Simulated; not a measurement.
# TlS2Cr, LDA: a self-consistent calculation at fixed positions

Program: an electronic-structure code (development build), plane waves with its own PAW datasets. The cell is a slab in vacuum. It was generated, and needn't be a real material.

## Input

Lengths are in Å, energies in eV and positions fractional. Keys for the starting density, mixing and convergence are left out.

```yaml
crystal:
  lattice:
    - [7.505692, 0.0, 0.0]
    - [0.781339, -3.536355, 0.0]
    - [0.0, 0.0, 18.99332106]
  atoms:
    - { symbol: Tl, position: [0.46949, 0.652659, 0.4808571] }
    - { symbol: S, position: [0.138343, 0.286752, 0.51077795] }
    - { symbol: Cr, position: [0.970384, 0.858587, 0.44752574] }
    - { symbol: S, position: [0.754306, 0.986209, 0.55247426] }
kpoints:
  mp_grid: { grid: [3, 5, 1], shift: [0.5, 0.5, 0.0] }
magnetization:
  spin_polarized: false
scf:
  occupations: { method: fermi_dirac }
  lower_state_search: "off"
hamiltonian:
  pseudopotentials: { kind: paw }
  xc: lda
efield:
  axis: 3
  dipole_correction: true
  amplitude: 0.088
basis:
  ecutwfc: 420
```

## Result

- Free energy: -16204.0513 eV per cell, -4051.0128 eV per atom (its zero depends on the PAW datasets)
- Energy extrapolated to zero smearing: -16203.9006 eV per cell
- Valence electrons: 39
- k-points at the start of the run: 8
- Spin: not polarised

Electrons near each atom are the smooth valence density's integral over a sphere (radii in Å: Tl 1.40, S 1.32, Cr 1.40). The spheres may overlap, only waves up to 11 Å⁻¹ are summed, and the values aren't ionic charges.

| Atom | Electrons |
|---|---|
| Tl 1 | 11.16 |
| S 2 | 5.07 |
| Cr 3 | 12.86 |
| S 4 | 4.95 |

Long-wave Fourier components of the smooth valence density, as its integral over the cell times exp(-iG·r), in electrons:

| h k l | d, Å | Re | Im |
|---|---|---|---|
| 0 0 1 | 18.993 | -37.2 | -3.62 |
| 0 0 2 | 9.497 | 32.1 | 6.79 |
| 1 0 0 | 7.329 | 4.94 | 1.45 |
| 1 0 1 | 6.838 | -5.27 | -3.43 |
| 1 0 -1 | 6.838 | -3.37 | 1.31 |
| 0 0 3 | 6.331 | -25.0 | -9.17 |
| 1 0 2 | 5.802 | 4.24 | 4.28 |
| 1 0 -2 | 5.802 | 0.94 | -4.26 |
| 1 0 3 | 4.791 | -2.08 | -3.99 |
| 1 0 -3 | 4.791 | 1.80 | 6.74 |
| 0 0 4 | 4.748 | 17.0 | 10.6 |
| 1 0 4 | 3.985 | -0.74 | 2.81 |
| 1 0 -4 | 3.985 | -4.37 | -8.23 |
| 0 0 5 | 3.799 | -9.57 | -10.9 |

This state isn't known to be the ground state.
